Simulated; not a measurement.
# Na3SO4F, r2SCAN: a self-consistent calculation at fixed positions

Program: an electronic-structure code (development build), plane waves with its own PAW datasets. The cell is strained, with displaced atoms. It was generated, and needn't be a real material.

## Input

Lengths are in Å, energies in eV and positions fractional. Keys for the starting density, mixing and convergence are left out.

```yaml
crystal:
  lattice:
    - [4.833839, -0.036604, -0.045843]
    - [-0.188424, 4.773098, -0.09169]
    - [-0.196447, -0.246687, 4.748626]
  atoms:
    - { symbol: Na, position: [0.492614, 0.49577, 0.990769] }
    - { symbol: Na, position: [0.010788, 0.499363, 0.495884] }
    - { symbol: Na, position: [0.498727, 0.007729, 0.504779] }
    - { symbol: S, position: [0.49703, 0.491869, 0.49867] }
    - { symbol: O, position: [0.304035, 0.319018, 0.326498] }
    - { symbol: O, position: [0.679174, 0.664122, 0.331531] }
    - { symbol: O, position: [0.317906, 0.665974, 0.671736] }
    - { symbol: O, position: [0.68371, 0.322915, 0.663514] }
    - { symbol: F, position: [0.00731, 0.005604, 0.997229] }
kpoints:
  mp_grid: { grid: [4, 4, 4], shift: [0.0, 0.0, 0.5] }
magnetization:
  spin_polarized: false
scf:
  occupations: { method: cold, width: 0.1227 }
  lower_state_search: "off"
hamiltonian:
  pseudopotentials: { kind: paw }
  xc: r2scan
basis:
  ecutwfc: 500
```

## Result

- Free energy: -8452.8826 eV per cell, -939.2092 eV per atom (its zero depends on the PAW datasets)
- Energy extrapolated to zero smearing: -8452.8826 eV per cell
- Valence electrons: 64
- k-points at the start of the run: 32
- Spin: not polarised

Electrons near each atom are the smooth valence density's integral over a sphere (radii in Å: Na 1.40, S 1.32, O 0.95, F 0.96). The spheres may overlap, only waves up to 11 Å⁻¹ are summed, and the values aren't ionic charges.

| Atom | Electrons |
|---|---|
| Na 1 | 9.45 |
| Na 2 | 9.95 |
| Na 3 | 9.59 |
| S 4 | 10.98 |
| O 5 | 6.18 |
| O 6 | 6.08 |
| O 7 | 6.11 |
| O 8 | 6.10 |
| F 9 | 6.66 |

Long-wave Fourier components of the smooth valence density, as the integral over the cell of the density times exp(-iG·r), in electrons:

| h k l | d, Å | Re | Im |
|---|---|---|---|
| 1 0 0 | 4.822 | -13.6 | -1.49 |
| 0 1 0 | 4.760 | -15.2 | -1.46 |
| 0 0 1 | 4.741 | -15.5 | 0.47 |
| 0 1 -1 | 3.487 | 6.64 | 0.29 |
| 1 -1 0 | 3.476 | 5.69 | 0.34 |
| 1 0 -1 | 3.475 | 5.81 | 0.62 |
| 1 1 0 | 3.305 | 5.13 | 0.58 |
| 1 0 1 | 3.293 | 5.25 | -1.10 |
| 0 1 1 | 3.244 | 5.74 | 0.48 |
| 1 1 -1 | 2.829 | 21.9 | -13.5 |
| 1 -1 1 | 2.822 | 21.1 | -11.8 |
| 1 -1 -1 | 2.785 | 21.6 | 11.9 |
| 1 1 1 | 2.607 | 19.9 | 11.6 |
| 2 0 0 | 2.411 | 13.8 | -1.00 |

This state isn't known to be the ground state.
